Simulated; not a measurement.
# Se4Cu6K2, a composed functional: a self-consistent calculation at fixed positions

Program: an electronic-structure code (development build), plane waves with its own PAW datasets. The cell is strained, with displaced atoms. It was generated, and needn't be a real material.

## Input

Lengths are in Å, energies in eV and positions fractional. Keys for the starting density, mixing and convergence are left out.

```yaml
crystal:
  lattice:
    - [-0.066942, 4.112901, -0.037759]
    - [7.876626, -2.183106, -0.061143]
    - [3.378642, 0.017726, -7.618198]
  atoms:
    - { symbol: Se, position: [0.192666, 0.419737, 0.293487] }
    - { symbol: Se, position: [0.778911, 0.602772, 0.684083] }
    - { symbol: Se, position: [0.485636, 0.030563, 0.78364] }
    - { symbol: Se, position: [0.471096, 0.939668, 0.23044] }
    - { symbol: Cu, position: [0.050952, 0.127065, 0.590398] }
    - { symbol: Cu, position: [0.877269, 0.867145, 0.393662] }
    - { symbol: Cu, position: [0.325177, 0.608554, 0.478811] }
    - { symbol: Cu, position: [0.716975, 0.389155, 0.563834] }
    - { symbol: Cu, position: [0.421025, 0.826251, 0.621363] }
    - { symbol: Cu, position: [0.561542, 0.173383, 0.360674] }
    - { symbol: K, position: [0.180366, 0.293207, 0.949565] }
    - { symbol: K, position: [0.874668, 0.722631, 0.043513] }
kpoints:
  mp_grid: { grid: [5, 3, 3], shift: [0.5, 0.0, 0.5] }
magnetization:
  spin_polarized: false
scf:
  occupations: { method: fermi_dirac }
  lower_state_search: "off"
hamiltonian:
  pseudopotentials: { kind: paw }
  xc:
    exchange: { pbe: { weight: 1.0, kappa: 1.147, mu: 0.1231 } }
    correlation: lda
basis:
  ecutwfc: 420
```

## Result

- Free energy: -64598.0657 eV per cell, -5383.1721 eV per atom (its zero depends on the PAW datasets)
- Energy extrapolated to zero smearing: -64598.0641 eV per cell
- Valence electrons: 196
- k-points at the start of the run: 23
- Spin: not polarised

Electrons near each atom are the smooth valence density's integral over a sphere (radii in Å: Se 1.40, Cu 1.40, K 1.40). The spheres may overlap, only waves up to 11 Å⁻¹ are summed, and the values aren't ionic charges.

| Atom | Electrons |
|---|---|
| Se 1 | 15.02 |
| Se 2 | 15.22 |
| Se 3 | 15.10 |
| Se 4 | 15.24 |
| Cu 5 | 18.43 |
| Cu 6 | 18.75 |
| Cu 7 | 18.65 |
| Cu 8 | 18.50 |
| Cu 9 | 18.53 |
| Cu 10 | 18.35 |
| K 11 | 7.84 |
| K 12 | 7.84 |

Long-wave Fourier components of the smooth valence density, as its integral over the cell times exp(-iG·r), in electrons:

| h k l | d, Å | Re | Im |
|---|---|---|---|
| 0 0 1 | 7.582 | -78.6 | 1.16 |
| 0 1 0 | 7.133 | 13.6 | 4.85 |
| 0 1 1 | 6.788 | 0.40 | -5.79 |
| 0 1 -1 | 4.369 | 8.69 | 0.20 |
| 0 1 2 | 4.133 | -9.33 | 11.4 |
| 1 -1 0 | 3.990 | -15.1 | 5.75 |
| 0 2 1 | 3.913 | 22.1 | 5.14 |
| 1 0 0 | 3.911 | -24.2 | 1.94 |
| 0 0 2 | 3.791 | 2.12 | -6.66 |
| 1 -1 -1 | 3.682 | -9.99 | -7.77 |
| 1 0 1 | 3.679 | -0.72 | -6.51 |
| 0 2 0 | 3.567 | 5.54 | 3.40 |
| 1 -1 1 | 3.397 | 17.0 | -8.03 |
| 0 2 2 | 3.394 | -29.9 | -6.95 |

This state isn't known to be the ground state.
